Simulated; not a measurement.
# Ge2Ti2Gd2, PBE +U: a self-consistent calculation at fixed positions

Program: an electronic-structure code (development build), plane waves with its own PAW datasets. The cell matches entry 1522056 of the Crystallography Open Database, at 1.038 times its volume per atom.

## Input

Lengths are in Å, energies in eV and positions fractional. Keys for the starting density, mixing and convergence are left out.

```yaml
crystal:
  lattice:
    - [-2.05800787, 2.05800787, 7.82397382]
    - [2.05800787, -2.05800787, 7.82397382]
    - [2.05800787, 2.05800787, -7.82397382]
  atoms:
    - { symbol: Ge, position: [0.1268, 0.1268, 0.0] }
    - { symbol: Ge, position: [0.8732, 0.8732, 0.0] }
    - { symbol: Ti, position: [0.5, 0.0, 0.5] }
    - { symbol: Ti, position: [0.0, 0.5, 0.5] }
    - { symbol: Gd, position: [0.3251, 0.3251, 0.0] }
    - { symbol: Gd, position: [0.6749, 0.6749, 0.0] }
kpoints:
  mp_grid: { grid: [5, 5, 6], shift: [0.0, 0.0, 0.0] }
magnetization:
  spin_polarized: true
scf:
  occupations: { method: tetrahedron }
hamiltonian:
  pseudopotentials: { kind: paw }
  xc: pbe
  hubbard:
    projectors: all-electron-ortho-atomic
    sites:
      - { species: Gd, l: f, u_eff: 5.81 }
      - { species: Ti, l: d, u_eff: 6.99 }
basis:
  ecutwfc: 420
```

## Result

- Free energy: -32248.6488 eV per cell, -5374.7748 eV per atom (its zero depends on the PAW datasets)
- Valence electrons: 88
- k-points at the start of the run: 76 (the crystal's symmetry wasn't imposed)
- Spin: collinear
- Total spin moment of the cell: about 14.2 μB

Electrons near each atom are the smooth valence density's integral over a sphere (radii in Å: Ge 1.40, Ti 1.40, Gd 1.40). The spheres may overlap, only waves up to 11 Å⁻¹ are summed, and the values aren't ionic charges. The spin moments are the program's own, from other spheres that don't overlap.

| Atom | Electrons | Spin moment, μB |
|---|---|---|
| Ge 1 | 13.18 | -0.08 |
| Ge 2 | 13.18 | -0.08 |
| Ti 3 | 10.71 | -1.71 |
| Ti 4 | 10.69 | 1.52 |
| Gd 5 | 15.71 | 7.13 |
| Gd 6 | 15.71 | 7.13 |

Long-wave Fourier components of the smooth valence density, as its integral over the cell times exp(-iG·r), in electrons:

| h k l | d, Å | Re | Im |
|---|---|---|---|
| 1 1 -1 | 7.824 | 2.18 | 0.00 |
| 0 1 0 | 3.981 | 4.00 | 0.00 |
| 0 1 -1 | 3.981 | 4.00 | 0.00 |
| 1 0 0 | 3.981 | 4.00 | 0.00 |
| 1 0 -1 | 3.981 | 4.01 | 0.00 |
| 2 2 -2 | 3.912 | -12.9 | 0.00 |
| 1 2 -1 | 3.231 | 6.82 | 0.00 |
| 1 2 -2 | 3.231 | 6.78 | 0.00 |
| 2 1 -1 | 3.231 | 6.78 | 0.00 |
| 2 1 -2 | 3.231 | 6.83 | 0.00 |
| 0 0 1 | 2.910 | 25.1 | 0.00 |
| 1 -1 0 | 2.910 | 25.1 | 0.00 |
| 0 2 -1 | 2.728 | -25.0 | 0.00 |
| 1 1 0 | 2.728 | -25.0 | 0.00 |

This state isn't known to be the ground state.
